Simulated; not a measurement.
# Rh2CePd2, LDA: a self-consistent calculation at fixed positions

Program: an electronic-structure code (development build), plane waves with its own PAW datasets. The cell is a known structure type with other elements put in, at an estimated volume. It was generated, and needn't be a real material.

## Input

Lengths are in Å, energies in eV and positions fractional. Keys for the starting density, mixing and convergence are left out.

```yaml
crystal:
  lattice:
    - [0.0, 4.153676, 0.0]
    - [4.153676, 0.0, 0.0]
    - [2.076838, 2.076838, -5.026335]
  atoms:
    - { symbol: Rh, position: [0.384, 0.384, 0.232] }
    - { symbol: Rh, position: [0.616, 0.616, 0.768] }
    - { symbol: Ce, position: [0.0, 0.0, 0.0] }
    - { symbol: Pd, position: [0.75, 0.25, 0.5] }
    - { symbol: Pd, position: [0.25, 0.75, 0.5] }
kpoints:
  mp_grid: { grid: [5, 5, 4], shift: [0.0, 0.0, 0.0] }
magnetization:
  spin_polarized: false
scf:
  occupations: { method: fermi_dirac, width: 0.0166 }
  lower_state_search: "off"
hamiltonian:
  pseudopotentials: { kind: paw }
  xc: lda
basis:
  ecutwfc: 420
```

## Result

- Free energy: -32644.6208 eV per cell, -6528.9242 eV per atom (its zero depends on the PAW datasets)
- Energy extrapolated to zero smearing: -32644.6175 eV per cell
- Valence electrons: 82
- k-points at the start of the run: 33
- Spin: not polarised

Electrons near each atom are the smooth valence density's integral over a sphere (radii in Å: Rh 1.40, Ce 1.40, Pd 1.40). The spheres may overlap, only waves up to 11 Å⁻¹ are summed, and the values aren't ionic charges.

| Atom | Electrons |
|---|---|
| Rh 1 | 16.64 |
| Rh 2 | 16.64 |
| Ce 3 | 9.29 |
| Pd 4 | 17.63 |
| Pd 5 | 17.63 |

Long-wave Fourier components of the smooth valence density, as its integral over the cell times exp(-iG·r), in electrons:

| h k l | d, Å | Re | Im |
|---|---|---|---|
| 0 0 1 | 5.026 | -19.0 | 0.00 |
| 0 1 0 | 3.839 | -12.5 | 0.00 |
| 0 1 1 | 3.839 | -12.5 | 0.00 |
| 1 0 0 | 3.839 | -12.5 | 0.00 |
| 1 0 1 | 3.839 | -12.5 | 0.00 |
| 1 1 1 | 2.937 | 2.46 | 0.00 |
| 1 -1 0 | 2.937 | 2.46 | 0.00 |
| 0 1 2 | 2.608 | 14.2 | 0.00 |
| 0 1 -1 | 2.608 | 14.2 | 0.00 |
| 1 0 2 | 2.608 | 14.2 | 0.00 |
| 1 0 -1 | 2.608 | 14.2 | 0.00 |
| 1 1 0 | 2.536 | 25.2 | 0.00 |
| 1 1 2 | 2.536 | 25.2 | 0.00 |
| 1 -1 1 | 2.536 | 25.2 | 0.00 |

This state isn't known to be the ground state.
